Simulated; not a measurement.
# In4HgP2, PBE: a self-consistent calculation at fixed positions

Program: an electronic-structure code (development build), plane waves with its own PAW datasets. The cell is a known structure type with other elements put in, at an estimated volume. It was generated, and needn't be a real material.

## Input

Lengths are in Å, energies in eV and positions fractional. Keys for the starting density, mixing and convergence are left out.

```yaml
crystal:
  lattice:
    - [5.141722, 0.0, 0.0]
    - [-2.570861, 4.452867, 0.0]
    - [0.0, -2.968575, 8.708823]
  atoms:
    - { symbol: In, position: [0.2075, 0.415, 0.6225] }
    - { symbol: In, position: [0.7925, 0.585, 0.3775] }
    - { symbol: Hg, position: [0.0, 0.0, 0.0] }
    - { symbol: P, position: [0.0933, 0.1866, 0.2799] }
    - { symbol: P, position: [0.9067, 0.8134, 0.7201] }
    - { symbol: In, position: [0.4019, 0.8038, 0.2057] }
    - { symbol: In, position: [0.5981, 0.1962, 0.7943] }
kpoints:
  mp_grid: { grid: [4, 4, 2], shift: [0.0, 0.5, 0.0] }
magnetization:
  spin_polarized: false
scf:
  occupations: { method: fermi_dirac }
  lower_state_search: "off"
hamiltonian:
  pseudopotentials: { kind: paw }
  xc: pbe
basis:
  ecutwfc: 420
```

## Result

- Free energy: -37714.7531 eV per cell, -5387.8219 eV per atom (its zero depends on the PAW datasets)
- Energy extrapolated to zero smearing: -37714.7126 eV per cell
- Valence electrons: 82
- k-points at the start of the run: 12
- Spin: not polarised

Electrons near each atom are the smooth valence density's integral over a sphere (radii in Å: In 1.40, Hg 1.40, P 1.39). The spheres may overlap, only waves up to 11 Å⁻¹ are summed, and the values aren't ionic charges.

| Atom | Electrons |
|---|---|
| In 1 | 11.32 |
| In 2 | 11.32 |
| Hg 3 | 18.67 |
| P 4 | 4.32 |
| P 5 | 4.32 |
| In 6 | 11.32 |
| In 7 | 11.32 |

Long-wave Fourier components of the smooth valence density, as its integral over the cell times exp(-iG·r), in electrons:

| h k l | d, Å | Re | Im |
|---|---|---|---|
| 0 0 1 | 8.709 | 6.48 | 0.00 |
| 0 1 -1 | 4.390 | 10.2 | 0.00 |
| 1 0 0 | 4.390 | 10.2 | 0.00 |
| 1 -1 0 | 4.390 | 10.2 | 0.00 |
| 0 0 2 | 4.354 | -5.89 | 0.00 |
| 0 1 0 | 4.215 | 7.70 | 0.00 |
| 1 0 -1 | 4.215 | 7.70 | 0.00 |
| 1 -1 1 | 4.215 | 7.70 | 0.00 |
| 0 1 -2 | 3.679 | 5.57 | 0.00 |
| 1 0 1 | 3.679 | 5.56 | 0.00 |
| 1 -1 -1 | 3.679 | 5.56 | 0.00 |
| 0 1 1 | 3.389 | 42.0 | 0.00 |
| 1 0 -2 | 3.389 | 42.1 | 0.00 |
| 1 -1 2 | 3.389 | 42.1 | 0.00 |

This state isn't known to be the ground state.
